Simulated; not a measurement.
# K4P4Na2In2, r2SCAN: a self-consistent calculation at fixed positions

Program: an electronic-structure code (development build), plane waves with its own PAW datasets. The cell is strained, with displaced atoms. It was generated, and needn't be a real material.

## Input

Lengths are in Å, energies in eV and positions fractional. Keys for the starting density, mixing and convergence are left out.

```yaml
crystal:
  lattice:
    - [-0.084999, -0.053115, 6.489322]
    - [6.639634, 0.020059, -0.085276]
    - [3.384786, 7.44821, -3.346991]
  atoms:
    - { symbol: K, position: [0.846366, 0.440114, 0.59931] }
    - { symbol: K, position: [0.186156, 0.604623, 0.317517] }
    - { symbol: K, position: [0.681677, 0.034507, 0.356036] }
    - { symbol: K, position: [0.29179, 0.968756, 0.577503] }
    - { symbol: P, position: [0.633868, 0.557453, 0.213769] }
    - { symbol: P, position: [0.349038, 0.423399, 0.757802] }
    - { symbol: P, position: [0.933006, 0.837442, 0.792039] }
    - { symbol: P, position: [0.100831, 0.166226, 0.216961] }
    - { symbol: Na, position: [0.226217, 0.051201, 0.969917] }
    - { symbol: Na, position: [0.757612, 0.990042, 0.981553] }
    - { symbol: In, position: [0.755303, 0.48622, 0.965898] }
    - { symbol: In, position: [0.262888, 0.535951, 0.018069] }
kpoints:
  mp_grid: { grid: [3, 3, 3], shift: [0.0, 0.0, 0.0] }
magnetization:
  spin_polarized: false
scf:
  occupations: { method: gaussian, width: 0.1099 }
  lower_state_search: "off"
hamiltonian:
  pseudopotentials: { kind: paw }
  xc: r2scan
basis:
  ecutwfc: 500
```

## Result

- Free energy: -23412.6145 eV per cell, -1951.0512 eV per atom (its zero depends on the PAW datasets)
- Energy extrapolated to zero smearing: -23412.6145 eV per cell
- Valence electrons: 100
- k-points at the start of the run: 14
- Spin: not polarised

Electrons near each atom are the smooth valence density's integral over a sphere (radii in Å: K 1.40, P 1.39, Na 1.40, In 1.40). The spheres may overlap, only waves up to 11 Å⁻¹ are summed, and the values aren't ionic charges.

| Atom | Electrons |
|---|---|
| K 1 | 7.89 |
| K 2 | 7.87 |
| K 3 | 7.85 |
| K 4 | 7.91 |
| P 5 | 4.51 |
| P 6 | 4.34 |
| P 7 | 4.46 |
| P 8 | 4.44 |
| Na 9 | 8.37 |
| Na 10 | 8.30 |
| In 11 | 11.40 |
| In 12 | 11.55 |

Long-wave Fourier components of the smooth valence density, as its integral over the cell times exp(-iG·r), in electrons:

| h k l | d, Å | Re | Im |
|---|---|---|---|
| 0 0 1 | 7.411 | 21.3 | -1.34 |
| 0 1 1 | 6.071 | -7.70 | 0.40 |
| 0 1 0 | 6.045 | -7.55 | 0.58 |
| 1 0 -1 | 5.978 | 2.74 | -1.90 |
| 1 0 0 | 5.908 | 5.11 | -2.12 |
| 1 -1 -1 | 4.701 | 0.03 | -0.09 |
| 1 1 0 | 4.581 | 2.27 | -0.34 |
| 1 -1 -2 | 3.998 | 0.86 | -5.52 |
| 0 1 2 | 3.974 | -0.35 | 4.20 |
| 1 0 -2 | 3.961 | 5.53 | 2.30 |
| 0 1 -1 | 3.952 | -7.35 | -0.73 |
| 1 -1 0 | 3.942 | -4.68 | -0.84 |
| 1 1 -1 | 3.909 | -4.85 | 5.55 |
| 1 0 1 | 3.900 | -0.90 | 2.36 |

This state isn't known to be the ground state.
